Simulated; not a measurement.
# Mn2V2O7, PBE +U: a self-consistent calculation at fixed positions

Program: an electronic-structure code (development build), plane waves with its own PAW datasets. The cell matches entry 9009314 of the Crystallography Open Database, at 0.983 times its volume per atom.

## Input

Lengths are in Å, energies in eV and positions fractional. Keys for the starting density, mixing and convergence are left out.

```yaml
crystal:
  lattice:
    - [3.34037089, 4.33467685, 0.0]
    - [3.34037089, -4.33467685, 0.0]
    - [1.16107096, 0.0, -4.79927626]
  atoms:
    - { symbol: Mn, position: [0.311, 0.689, 0.5] }
    - { symbol: Mn, position: [0.689, 0.311, 0.5] }
    - { symbol: V, position: [0.239, 0.239, 0.097] }
    - { symbol: V, position: [0.761, 0.761, 0.903] }
    - { symbol: O, position: [0.0, 0.0, 0.0] }
    - { symbol: O, position: [0.41, 0.41, 0.781] }
    - { symbol: O, position: [0.59, 0.59, 0.219] }
    - { symbol: O, position: [0.392, 0.07, 0.286] }
    - { symbol: O, position: [0.93, 0.608, 0.714] }
    - { symbol: O, position: [0.608, 0.93, 0.714] }
    - { symbol: O, position: [0.07, 0.392, 0.286] }
kpoints:
  mp_grid: { grid: [4, 4, 4], shift: [0.0, 0.0, 0.5] }
magnetization:
  spin_polarized: true
scf:
  occupations: { method: cold, width: 0.215 }
hamiltonian:
  pseudopotentials: { kind: paw }
  xc: pbe
  hubbard:
    projectors: all-electron-ortho-atomic
    sites:
      - { species: Mn, l: d, u_eff: 6.09 }
      - { species: V, l: d, u_eff: 3.2 }
basis:
  ecutwfc: 420
```

## Result

- Free energy: -17590.7964 eV per cell, -1599.1633 eV per atom (its zero depends on the PAW datasets)
- Energy extrapolated to zero smearing: -17590.7964 eV per cell
- Valence electrons: 98
- k-points at the start of the run: 32 (the crystal's symmetry wasn't imposed)
- Spin: collinear
- Total spin moment of the cell: about 10.0 μB

Electrons near each atom are the smooth valence density's integral over a sphere (radii in Å: Mn 1.40, V 1.40, O 0.95). The spheres may overlap, only waves up to 11 Å⁻¹ are summed, and the values aren't ionic charges. The spin moments are the program's own, from other spheres that don't overlap.

| Atom | Electrons | Spin moment, μB |
|---|---|---|
| Mn 1 | 14.08 | 4.18 |
| Mn 2 | 14.08 | 4.18 |
| V 3 | 14.87 | 0.13 |
| V 4 | 14.87 | 0.13 |
| O 5 | 5.78 | -0.01 |
| O 6 | 5.80 | 0.00 |
| O 7 | 5.80 | 0.00 |
| O 8 | 5.78 | -0.01 |
| O 9 | 5.78 | -0.01 |
| O 10 | 5.78 | -0.01 |
| O 11 | 5.78 | -0.01 |

Long-wave Fourier components of the smooth valence density, as its integral over the cell times exp(-iG·r), in electrons:

| h k l | d, Å | Re | Im |
|---|---|---|---|
| 0 1 0 | 5.197 | -10.5 | 0.00 |
| 1 0 0 | 5.197 | -10.5 | 0.00 |
| 0 0 1 | 4.799 | -5.35 | 0.00 |
| 1 -1 0 | 4.335 | 9.10 | 0.00 |
| 0 1 1 | 3.912 | -3.02 | 0.00 |
| 1 0 1 | 3.912 | -3.02 | 0.00 |
| 1 1 0 | 3.247 | -5.23 | 0.00 |
| 0 1 -1 | 3.235 | 26.3 | 0.00 |
| 1 0 -1 | 3.235 | 26.3 | 0.00 |
| 1 -1 1 | 3.217 | 37.6 | 0.00 |
| 1 -1 -1 | 3.217 | 37.6 | 0.00 |
| 1 1 1 | 3.042 | -38.4 | 0.00 |
| 1 -2 0 | 2.640 | 13.6 | 0.00 |
| 2 -1 0 | 2.640 | 13.6 | 0.00 |

This state isn't known to be the ground state.
